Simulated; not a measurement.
# Br6Ti2H, PBE: a self-consistent calculation at fixed positions

Program: an electronic-structure code (development build), plane waves with its own PAW datasets. The cell is a crystal's, with a point defect. It was generated, and needn't be a real material.

## Input

Lengths are in Å, energies in eV and positions fractional. Keys for the starting density, mixing and convergence are left out.

```yaml
crystal:
  lattice:
    - [6.496078, -0.0197, -0.013841]
    - [-3.2651, 5.550713, 0.045561]
    - [-3.266996, 1.899581, 6.162712]
  atoms:
    - { symbol: Br, position: [0.762405, 0.969355, 0.26688] }
    - { symbol: Br, position: [0.062358, 0.610451, 0.198962] }
    - { symbol: Br, position: [0.434645, 0.269396, 0.208263] }
    - { symbol: Br, position: [0.291431, 0.0798, 0.781732] }
    - { symbol: Br, position: [0.965796, 0.417595, 0.798827] }
    - { symbol: Br, position: [0.576755, 0.732918, 0.747843] }
    - { symbol: Ti, position: [0.334208, 0.691751, 0.017519] }
    - { symbol: Ti, position: [0.65143, 0.361021, 0.027769] }
    - { symbol: H, position: [0.049751, 0.036092, 0.997384] }
kpoints:
  mp_grid: { grid: [4, 4, 3], shift: [0.0, 0.5, 0.0] }
magnetization:
  spin_polarized: false
scf:
  occupations: { method: fermi_dirac }
  lower_state_search: "off"
hamiltonian:
  pseudopotentials: { kind: paw }
  xc: pbe
basis:
  ecutwfc: 420
```

## Result

- Free energy: -21719.1551 eV per cell, -2413.2395 eV per atom (its zero depends on the PAW datasets)
- Energy extrapolated to zero smearing: -21719.0302 eV per cell
- Valence electrons: 67
- k-points at the start of the run: 24
- Spin: not polarised

Electrons near each atom are the smooth valence density's integral over a sphere (radii in Å: Br 1.40, Ti 1.40, H 0.66). The spheres may overlap, only waves up to 11 Å⁻¹ are summed, and the values aren't ionic charges.

| Atom | Electrons |
|---|---|
| Br 1 | 6.10 |
| Br 2 | 6.23 |
| Br 3 | 6.43 |
| Br 4 | 6.17 |
| Br 5 | 6.09 |
| Br 6 | 6.12 |
| Ti 7 | 10.98 |
| Ti 8 | 11.51 |
| H 9 | 0.50 |

Long-wave Fourier components of the smooth valence density, as its integral over the cell times exp(-iG·r), in electrons:

| h k l | d, Å | Re | Im |
|---|---|---|---|
| 0 0 1 | 6.142 | 26.7 | -2.64 |
| 1 -1 -1 | 5.391 | -7.59 | -5.98 |
| 1 0 0 | 5.354 | -10.2 | -1.05 |
| 0 1 0 | 5.285 | -8.96 | 0.75 |
| 0 1 1 | 4.777 | -12.1 | 0.12 |
| 1 -1 0 | 4.774 | -9.10 | -1.97 |
| 1 0 -1 | 4.771 | -10.9 | -3.18 |
| 1 -1 -2 | 3.581 | -2.35 | -3.40 |
| 1 0 1 | 3.561 | -4.48 | -2.15 |
| 0 1 -1 | 3.518 | -7.85 | -0.45 |
| 2 -1 -1 | 3.248 | 7.28 | 6.90 |
| 1 -2 -1 | 3.219 | 2.07 | 6.47 |
| 1 1 0 | 3.203 | 7.28 | -0.45 |
| 0 1 2 | 3.088 | -6.63 | 5.26 |

This state isn't known to be the ground state.
